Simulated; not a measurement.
# Ru2VGa, HSE06: a self-consistent calculation at fixed positions

Program: an electronic-structure code (development build), plane waves with its own PAW datasets. The cell is a known structure type with other elements put in, at an estimated volume. It was generated, and needn't be a real material.

## Input

Lengths are in Å, energies in eV and positions fractional. Keys for the starting density, mixing and convergence are left out.

```yaml
crystal:
  lattice:
    - [0.0, 2.97879592, 2.97879592]
    - [2.97879592, 0.0, 2.97879592]
    - [2.97879592, 2.97879592, 0.0]
  atoms:
    - { symbol: Ru, position: [0.25, 0.25, 0.25], spin: 2.0 }
    - { symbol: Ru, position: [0.75, 0.75, 0.75], spin: 2.0 }
    - { symbol: V, position: [0.5, 0.5, 0.5], spin: 2.0 }
    - { symbol: Ga, position: [0.0, 0.0, 0.0] }
kpoints:
  mp_grid: { grid: [3, 3, 3], shift: [0, 0, 0] }
magnetization:
  spin_polarized: true
scf:
  occupations: { method: fermi_dirac, width: 0.1044 }
hamiltonian:
  pseudopotentials: { kind: paw }
  xc: hse06
basis:
  ecutwfc: 420
```

## Result

The hybrid ran on the mesh above. Its free energy and density were then corrected to a 5×5×5 mesh, by adding the change that a PBE run showed between the two meshes.

- Free energy: -18457.8141 eV per cell, -4614.4535 eV per atom (its zero depends on the PAW datasets)
- Valence electrons: 58
- k-points at the start of the run: 4
- Spin: collinear, with every site's spin moment under 0.01 μB

Electrons near each atom are the smooth valence density's integral over a sphere (radii in Å: Ru 1.40, V 1.40, Ga 1.40). The spheres may overlap, only waves up to 11 Å⁻¹ are summed, and the values aren't ionic charges.

| Atom | Electrons |
|---|---|
| Ru 1 | 15.50 |
| Ru 2 | 15.50 |
| V 3 | 12.49 |
| Ga 4 | 12.71 |

Long-wave Fourier components of the smooth valence density, as the integral over the cell of the density times exp(-iG·r), in electrons:

| h k l | d, Å | Re | Im |
|---|---|---|---|
| 0 0 1 | 3.440 | 0.69 | 0.00 |
| 0 1 0 | 3.440 | 0.69 | 0.00 |
| 1 0 0 | 3.440 | 0.69 | 0.00 |
| 1 1 1 | 3.440 | 0.69 | 0.00 |
| 0 1 1 | 2.979 | -1.96 | 0.00 |
| 1 0 1 | 2.979 | -1.96 | 0.00 |
| 1 1 0 | 2.979 | -1.96 | 0.00 |
| 0 1 -1 | 2.106 | 25.6 | 0.00 |
| 1 0 -1 | 2.106 | 25.6 | 0.00 |
| 1 1 2 | 2.106 | 25.6 | 0.00 |
| 1 2 1 | 2.106 | 25.6 | 0.00 |
| 1 -1 0 | 2.106 | 25.6 | 0.00 |
| 2 1 1 | 2.106 | 25.6 | 0.00 |
| 0 2 1 | 1.796 | 1.52 | 0.00 |

This state isn't known to be the ground state.
